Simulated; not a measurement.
# InSmAg2, r2SCAN: a self-consistent calculation at fixed positions

Program: an electronic-structure code (development build), plane waves with its own PAW datasets. The cell is strained, with displaced atoms. It was generated, and needn't be a real material.

## Input

Lengths are in Å, energies in eV and positions fractional. Keys for the starting density, mixing and convergence are left out.

```yaml
crystal:
  lattice:
    - [-0.041656, 3.535936, 3.574024]
    - [3.379317, 0.067497, 3.464871]
    - [3.39434, 3.441807, 0.052473]
  atoms:
    - { symbol: In, position: [0.005367, 0.997051, 0.991408] }
    - { symbol: Sm, position: [0.505266, 0.501775, 0.493125] }
    - { symbol: Ag, position: [0.257547, 0.240978, 0.242604] }
    - { symbol: Ag, position: [0.743819, 0.752365, 0.743301] }
kpoints:
  mp_grid: { grid: [5, 5, 5], shift: [0.5, 0.5, 0.5] }
magnetization:
  spin_polarized: false
scf:
  occupations: { method: gaussian, width: 0.2172 }
  lower_state_search: standard
hamiltonian:
  pseudopotentials: { kind: paw }
  xc: r2scan
basis:
  ecutwfc: 500
```

## Result

- Free energy: -29074.1125 eV per cell, -7268.5281 eV per atom (its zero depends on the PAW datasets)
- Energy extrapolated to zero smearing: -29074.0387 eV per cell
- Valence electrons: 67
- k-points at the start of the run: 63
- Spin: not polarised

Electrons near each atom are the smooth valence density's integral over a sphere (radii in Å: In 1.40, Sm 1.40, Ag 1.40). The spheres may overlap, only waves up to 11 Å⁻¹ are summed, and the values aren't ionic charges.

| Atom | Electrons |
|---|---|
| In 1 | 11.54 |
| Sm 2 | 13.79 |
| Ag 3 | 18.20 |
| Ag 4 | 18.20 |

Long-wave Fourier components of the smooth valence density, as its integral over the cell times exp(-iG·r), in electrons:

| h k l | d, Å | Re | Im |
|---|---|---|---|
| 1 0 0 | 4.078 | -2.89 | 0.05 |
| 1 1 1 | 4.013 | -1.41 | 0.39 |
| 0 0 1 | 3.935 | -1.46 | 0.04 |
| 0 1 0 | 3.912 | -0.45 | 0.32 |
| 1 1 0 | 3.490 | -9.45 | -1.04 |
| 1 0 1 | 3.452 | -9.40 | -0.84 |
| 0 1 1 | 3.407 | -9.38 | -0.87 |
| 2 1 1 | 2.513 | 35.1 | 1.02 |
| 1 0 -1 | 2.458 | 34.3 | -2.10 |
| 1 -1 0 | 2.434 | 33.9 | -1.00 |
| 1 2 1 | 2.419 | 33.7 | 1.98 |
| 1 1 2 | 2.416 | 33.6 | 3.04 |
| 0 1 -1 | 2.399 | 33.4 | -1.06 |
| 2 1 0 | 2.136 | 0.39 | 0.20 |

This state isn't known to be the ground state.
